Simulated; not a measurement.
# Ge2Au, PBE: a self-consistent calculation at fixed positions

Program: an electronic-structure code (development build), plane waves with its own PAW datasets. The cell is a known structure type with other elements put in, at an estimated volume. It was generated, and needn't be a real material.

## Input

Lengths are in Å, energies in eV and positions fractional. Keys for the starting density, mixing and convergence are left out.

```yaml
crystal:
  lattice:
    - [3.758185, 0.0, 0.0]
    - [-1.879093, 3.254684, 0.0]
    - [0.0, 0.0, 4.212997]
  atoms:
    - { symbol: Ge, position: [0.3333, 0.6667, 0.5] }
    - { symbol: Ge, position: [0.6666, 0.3333, 0.5] }
    - { symbol: Au, position: [0.0, 0.0, 0.0] }
kpoints:
  mp_grid: { grid: [6, 6, 4], shift: [0.0, 0.0, 0.0] }
magnetization:
  spin_polarized: false
scf:
  occupations: { method: fermi_dirac }
  lower_state_search: "off"
hamiltonian:
  pseudopotentials: { kind: paw }
  xc: pbe
basis:
  ecutwfc: 420
```

## Result

- Free energy: -21736.4891 eV per cell, -7245.4964 eV per atom (its zero depends on the PAW datasets)
- Energy extrapolated to zero smearing: -21736.4678 eV per cell
- Valence electrons: 47
- k-points at the start of the run: 39
- Spin: not polarised

Electrons near each atom are the smooth valence density's integral over a sphere (radii in Å: Ge 1.40, Au 1.40). The spheres may overlap, only waves up to 11 Å⁻¹ are summed, and the values aren't ionic charges.

| Atom | Electrons |
|---|---|
| Ge 1 | 13.68 |
| Ge 2 | 13.68 |
| Au 3 | 17.80 |

Long-wave Fourier components of the smooth valence density, as its integral over the cell times exp(-iG·r), in electrons:

| h k l | d, Å | Re | Im |
|---|---|---|---|
| 0 0 1 | 4.213 | -7.87 | 0.00 |
| 0 1 0 | 3.255 | 2.44 | 0.00 |
| 1 0 0 | 3.255 | 2.43 | 0.00 |
| 1 -1 0 | 3.255 | 2.43 | 0.00 |
| 0 1 1 | 2.576 | 18.9 | 0.00 |
| 0 1 -1 | 2.576 | 18.9 | 0.00 |
| 1 0 1 | 2.576 | 18.9 | 0.00 |
| 1 0 -1 | 2.576 | 18.9 | 0.00 |
| 1 -1 1 | 2.576 | 18.9 | 0.00 |
| 1 -1 -1 | 2.576 | 18.9 | 0.00 |
| 0 0 2 | 2.107 | 23.1 | 0.00 |
| 1 1 0 | 1.879 | 20.0 | 0.00 |
| 1 -2 0 | 1.879 | 20.0 | 0.00 |
| 2 -1 0 | 1.879 | 20.0 | 0.01 |

This state isn't known to be the ground state.
